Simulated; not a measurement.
# SnRb2I6, a composed functional: a self-consistent calculation at fixed positions

Program: an electronic-structure code (development build), plane waves with its own PAW datasets. The cell is strained, with displaced atoms. It was generated, and needn't be a real material.

## Input

Lengths are in Å, energies in eV and positions fractional. Keys for the starting density, mixing and convergence are left out.

```yaml
crystal:
  lattice:
    - [-0.038642, 5.999137, 5.932256]
    - [5.709098, 0.158876, 5.734738]
    - [5.765098, 5.857619, 0.102876]
  atoms:
    - { symbol: Sn, position: [0.003411, 0.010992, 0.983915] }
    - { symbol: Rb, position: [0.25642, 0.208289, 0.274782] }
    - { symbol: Rb, position: [0.736852, 0.74285, 0.754831] }
    - { symbol: I, position: [0.770514, 0.229343, 0.233899] }
    - { symbol: I, position: [0.23592, 0.759166, 0.214927] }
    - { symbol: I, position: [0.246929, 0.745031, 0.753083] }
    - { symbol: I, position: [0.773165, 0.244205, 0.743895] }
    - { symbol: I, position: [0.236577, 0.242202, 0.757947] }
    - { symbol: I, position: [0.765513, 0.738057, 0.246766] }
kpoints:
  mp_grid: { grid: [3, 3, 3], shift: [0.0, 0.0, 0.0] }
magnetization:
  spin_polarized: false
scf:
  occupations: { method: fermi_dirac }
  lower_state_search: "off"
hamiltonian:
  pseudopotentials: { kind: paw }
  xc:
    exchange: { pbe: { weight: 1.0, kappa: 1.293, mu: 0.1724 } }
    correlation: lda
basis:
  ecutwfc: 420
```

## Result

- Free energy: -57829.7022 eV per cell, -6425.5225 eV per atom (its zero depends on the PAW datasets)
- Energy extrapolated to zero smearing: -57829.6964 eV per cell
- Valence electrons: 134
- k-points at the start of the run: 14
- Spin: not polarised

Electrons near each atom are the smooth valence density's integral over a sphere (radii in Å: Sn 1.40, Rb 1.40, I 1.40). The spheres may overlap, only waves up to 11 Å⁻¹ are summed, and the values aren't ionic charges.

| Atom | Electrons |
|---|---|
| Sn 1 | 12.29 |
| Rb 2 | 7.43 |
| Rb 3 | 7.43 |
| I 4 | 15.19 |
| I 5 | 15.19 |
| I 6 | 15.16 |
| I 7 | 15.17 |
| I 8 | 15.19 |
| I 9 | 15.15 |

Long-wave Fourier components of the smooth valence density, as the integral over the cell of the density times exp(-iG·r), in electrons:

| h k l | d, Å | Re | Im |
|---|---|---|---|
| 1 0 0 | 6.835 | 19.9 | -0.53 |
| 1 1 1 | 6.774 | 19.6 | 0.78 |
| 0 0 1 | 6.619 | 16.7 | 1.67 |
| 0 1 0 | 6.533 | 16.1 | -0.40 |
| 1 0 1 | 5.843 | 27.8 | -1.97 |
| 1 1 0 | 5.776 | 27.0 | -5.47 |
| 0 1 1 | 5.756 | 27.0 | 0.84 |
| 2 1 1 | 4.218 | -2.97 | -1.01 |
| 1 0 -1 | 4.111 | -4.09 | -1.69 |
| 1 1 2 | 4.108 | -2.58 | -6.41 |
| 1 -1 0 | 4.093 | -3.83 | 1.14 |
| 1 2 1 | 4.044 | -4.28 | -2.26 |
| 0 1 -1 | 4.005 | -4.26 | 3.51 |
| 2 0 1 | 3.568 | 9.07 | -0.33 |

This state isn't known to be the ground state.
